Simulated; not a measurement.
# Li2Ti4B8, a composed functional: a self-consistent calculation at fixed positions

Program: an electronic-structure code (development build), plane waves with its own PAW datasets. The cell is a known structure type with other elements put in, at an estimated volume. It was generated, and needn't be a real material.

## Input

Lengths are in Å, energies in eV and positions fractional. Keys for the starting density, mixing and convergence are left out.

```yaml
crystal:
  lattice:
    - [0.0, 4.083951, 4.083951]
    - [4.083951, 0.0, 4.083951]
    - [4.083951, 4.083951, 0.0]
  atoms:
    - { symbol: Li, position: [0.0, 0.0, 0.0] }
    - { symbol: Li, position: [0.25, 0.25, 0.25] }
    - { symbol: Ti, position: [0.625, 0.625, 0.625] }
    - { symbol: Ti, position: [0.125, 0.625, 0.625] }
    - { symbol: Ti, position: [0.625, 0.625, 0.125] }
    - { symbol: Ti, position: [0.625, 0.125, 0.625] }
    - { symbol: B, position: [0.39, 0.39, 0.39] }
    - { symbol: B, position: [0.42, 0.86, 0.86] }
    - { symbol: B, position: [0.39, 0.39, 0.83] }
    - { symbol: B, position: [0.86, 0.42, 0.86] }
    - { symbol: B, position: [0.83, 0.39, 0.39] }
    - { symbol: B, position: [0.86, 0.86, 0.86] }
    - { symbol: B, position: [0.39, 0.83, 0.39] }
    - { symbol: B, position: [0.86, 0.86, 0.42] }
kpoints:
  mp_grid: { grid: [4, 4, 4], shift: [0.0, 0.0, 0.0] }
magnetization:
  spin_polarized: false
scf:
  occupations: { method: fermi_dirac }
  lower_state_search: "off"
hamiltonian:
  pseudopotentials: { kind: paw }
  xc: { exchange: { rpbe: 0.19, rpw86: 0.81 }, correlation: lyp }
basis:
  ecutwfc: 420
```

## Result

- Free energy: -11723.8312 eV per cell, -837.4165 eV per atom (its zero depends on the PAW datasets)
- Energy extrapolated to zero smearing: -11723.7768 eV per cell
- Valence electrons: 78
- k-points at the start of the run: 8
- Spin: not polarised

Electrons near each atom are the smooth valence density's integral over a sphere (radii in Å: Li 1.40, Ti 1.40, B 1.15). The spheres may overlap, only waves up to 11 Å⁻¹ are summed, and the values aren't ionic charges.

| Atom | Electrons |
|---|---|
| Li 1 | 3.48 |
| Li 2 | 3.48 |
| Ti 3 | 12.77 |
| Ti 4 | 12.77 |
| Ti 5 | 12.77 |
| Ti 6 | 12.77 |
| B 7 | 3.18 |
| B 8 | 3.18 |
| B 9 | 3.18 |
| B 10 | 3.18 |
| B 11 | 3.18 |
| B 12 | 3.18 |
| B 13 | 3.18 |
| B 14 | 3.18 |

Long-wave Fourier components of the smooth valence density, as its integral over the cell times exp(-iG·r), in electrons:

| h k l | d, Å | Re | Im |
|---|---|---|---|
| 0 0 1 | 4.716 | -13.1 | 13.1 |
| 0 1 0 | 4.716 | -13.1 | 13.1 |
| 1 0 0 | 4.716 | -13.1 | 13.1 |
| 1 1 1 | 4.716 | -13.1 | -13.1 |
| 0 1 -1 | 2.888 | 3.96 | 0.00 |
| 1 0 -1 | 2.888 | 3.96 | 0.00 |
| 1 1 2 | 2.888 | 3.96 | 0.00 |
| 1 2 1 | 2.888 | 3.96 | 0.00 |
| 1 -1 0 | 2.888 | 3.96 | 0.00 |
| 2 1 1 | 2.888 | 3.96 | 0.00 |
| 0 1 2 | 2.463 | 10.2 | 10.2 |
| 0 2 1 | 2.463 | 10.2 | 10.2 |
| 1 0 2 | 2.463 | 10.2 | 10.2 |
| 1 -1 1 | 2.463 | 10.2 | -10.2 |

This state isn't known to be the ground state.
